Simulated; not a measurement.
# F6CrHg, r2SCAN +U: a self-consistent calculation at fixed positions

Program: an electronic-structure code (development build), plane waves with its own PAW datasets. The cell matches entry 1525284 of the Crystallography Open Database, at 1.012 times its volume per atom.

## Input

Lengths are in Å, energies in eV and positions fractional. Keys for the starting density, mixing and convergence are left out.

```yaml
crystal:
  lattice:
    - [2.5740414, 1.48612742, 4.77362203]
    - [-2.5740414, 1.48612742, 4.77362203]
    - [0.0, -2.97224481, 4.77362203]
  atoms:
    - { symbol: F, position: [0.2385, 0.6185, 0.9285], spin: 0.0 }
    - { symbol: F, position: [0.9285, 0.2385, 0.6185], spin: 0.0 }
    - { symbol: F, position: [0.6185, 0.9285, 0.2385], spin: 0.0 }
    - { symbol: F, position: [0.7615, 0.3815, 0.0715], spin: 0.0 }
    - { symbol: F, position: [0.0715, 0.7615, 0.3815], spin: 0.0 }
    - { symbol: F, position: [0.3815, 0.0715, 0.7615], spin: 0.0 }
    - { symbol: Cr, position: [0.0, 0.0, 0.0], spin: 3.0 }
    - { symbol: Hg, position: [0.5, 0.5, 0.5], spin: 0.0 }
kpoints:
  mp_grid: { grid: [4, 4, 4], shift: [0.0, 0.0, 0.0] }
magnetization:
  spin_polarized: true
scf:
  occupations: { method: fermi_dirac, width: 0.0444 }
hamiltonian:
  pseudopotentials: { kind: paw }
  xc: r2scan
  hubbard:
    projectors: all-electron-ortho-atomic
    sites: [{ species: Cr, l: d, u_eff: 2.65 }]
basis:
  ecutwfc: 500
```

## Result

- Free energy: -22067.7553 eV per cell, -2758.4694 eV per atom (its zero depends on the PAW datasets)
- Energy extrapolated to zero smearing: -22067.7553 eV per cell
- Valence electrons: 76
- k-points at the start of the run: 36 (the crystal's symmetry wasn't imposed)
- Spin: collinear
- Total spin moment of the cell: about 2.0 μB

Electrons near each atom are the smooth valence density's integral over a sphere (radii in Å: F 0.96, Cr 1.40, Hg 1.40). The spheres may overlap, only waves up to 11 Å⁻¹ are summed, and the values aren't ionic charges. The spin moments are the program's own, from other spheres that don't overlap.

| Atom | Electrons | Spin moment, μB |
|---|---|---|
| F 1 | 6.71 | -0.03 |
| F 2 | 6.71 | -0.03 |
| F 3 | 6.72 | -0.02 |
| F 4 | 6.71 | -0.03 |
| F 5 | 6.71 | -0.03 |
| F 6 | 6.72 | -0.02 |
| Cr 7 | 14.20 | 1.82 |
| Hg 8 | 18.37 | -0.03 |

Eigenvalues of the Hubbard occupation matrices (spin up; spin down):

- Cr 7 3d: 0.32 0.34 0.36 0.96 0.96; 0.11 0.12 0.15 0.26 0.27

Long-wave Fourier components of the smooth valence density, as its integral over the cell times exp(-iG·r), in electrons:

| h k l | d, Å | Re | Im |
|---|---|---|---|
| 1 1 1 | 4.774 | 3.66 | 0.00 |
| 0 1 0 | 4.257 | -1.66 | 0.00 |
| 1 0 0 | 4.257 | -1.64 | 0.00 |
| 0 0 1 | 4.257 | -1.63 | 0.00 |
| 1 1 0 | 3.785 | 26.6 | 0.00 |
| 0 1 1 | 3.785 | 26.7 | 0.00 |
| 1 0 1 | 3.785 | 26.6 | 0.00 |
| 1 2 1 | 2.792 | 19.7 | 0.00 |
| 2 1 1 | 2.792 | 19.7 | 0.00 |
| 1 1 2 | 2.792 | 19.8 | 0.00 |
| 0 1 -1 | 2.574 | 4.48 | 0.00 |
| 1 0 -1 | 2.574 | 4.51 | 0.00 |
| 1 -1 0 | 2.574 | 4.48 | 0.00 |
| 2 2 1 | 2.410 | -4.09 | 0.00 |

This state isn't known to be the ground state.
